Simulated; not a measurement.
# Ag3YI, r2SCAN: a self-consistent calculation at fixed positions

Program: an electronic-structure code (development build), plane waves with its own PAW datasets. The cell is disordered. It was generated, and needn't be a real material.

## Input

Lengths are in Å, energies in eV and positions fractional. Keys for the starting density, mixing and convergence are left out.

```yaml
crystal:
  lattice:
    - [4.857059, 0.064793, 1.257977]
    - [0.217675, 5.983534, 0.127397]
    - [-0.408638, 1.403544, 4.689666]
  atoms:
    - { symbol: Ag, position: [0.417872, 0.787115, 0.485914] }
    - { symbol: Ag, position: [0.686791, 0.554964, 0.063259] }
    - { symbol: Ag, position: [0.907519, 0.077883, 0.283462] }
    - { symbol: "Y", position: [0.468923, 0.151929, 0.840658] }
    - { symbol: I, position: [0.993751, 0.460313, 0.542259] }
kpoints:
  mp_grid: { grid: [4, 3, 4], shift: [0.0, 0.0, 0.5] }
magnetization:
  spin_polarized: false
scf:
  occupations: { method: fermi_dirac, width: 0.1263 }
  lower_state_search: "off"
hamiltonian:
  pseudopotentials: { kind: paw }
  xc: r2scan
basis:
  ecutwfc: 500
```

## Result

- Free energy: -34199.0752 eV per cell, -6839.8150 eV per atom (its zero depends on the PAW datasets)
- Energy extrapolated to zero smearing: -34199.0112 eV per cell
- Valence electrons: 85
- k-points at the start of the run: 24
- Spin: not polarised

Electrons near each atom are the smooth valence density's integral over a sphere (radii in Å: Ag 1.40, Y 1.40, I 1.40). The spheres may overlap, only waves up to 11 Å⁻¹ are summed, and the values aren't ionic charges.

| Atom | Electrons |
|---|---|
| Ag 1 | 18.00 |
| Ag 2 | 17.99 |
| Ag 3 | 18.01 |
| Y 4 | 8.65 |
| I 5 | 15.13 |

Long-wave Fourier components of the smooth valence density, as its integral over the cell times exp(-iG·r), in electrons:

| h k l | d, Å | Re | Im |
|---|---|---|---|
| 0 1 0 | 5.708 | -6.09 | 3.75 |
| 1 0 0 | 4.951 | -0.89 | 14.8 |
| 0 0 1 | 4.626 | -13.2 | -13.3 |
| 0 1 1 | 4.271 | -3.62 | -16.5 |
| 1 1 0 | 3.748 | 3.18 | -26.0 |
| 1 -1 0 | 3.732 | -7.41 | 9.32 |
| 1 0 1 | 3.674 | 3.20 | 5.96 |
| 1 1 1 | 3.495 | -5.70 | -15.2 |
| 0 1 -1 | 3.162 | -6.52 | -0.21 |
| 1 0 -1 | 3.147 | -20.5 | 24.5 |
| 1 -1 -1 | 3.024 | 12.2 | -11.9 |
| 0 2 0 | 2.854 | 12.1 | -12.3 |
| 0 2 1 | 2.836 | -0.78 | -25.9 |
| 1 -1 1 | 2.798 | 33.1 | -35.4 |

This state isn't known to be the ground state.
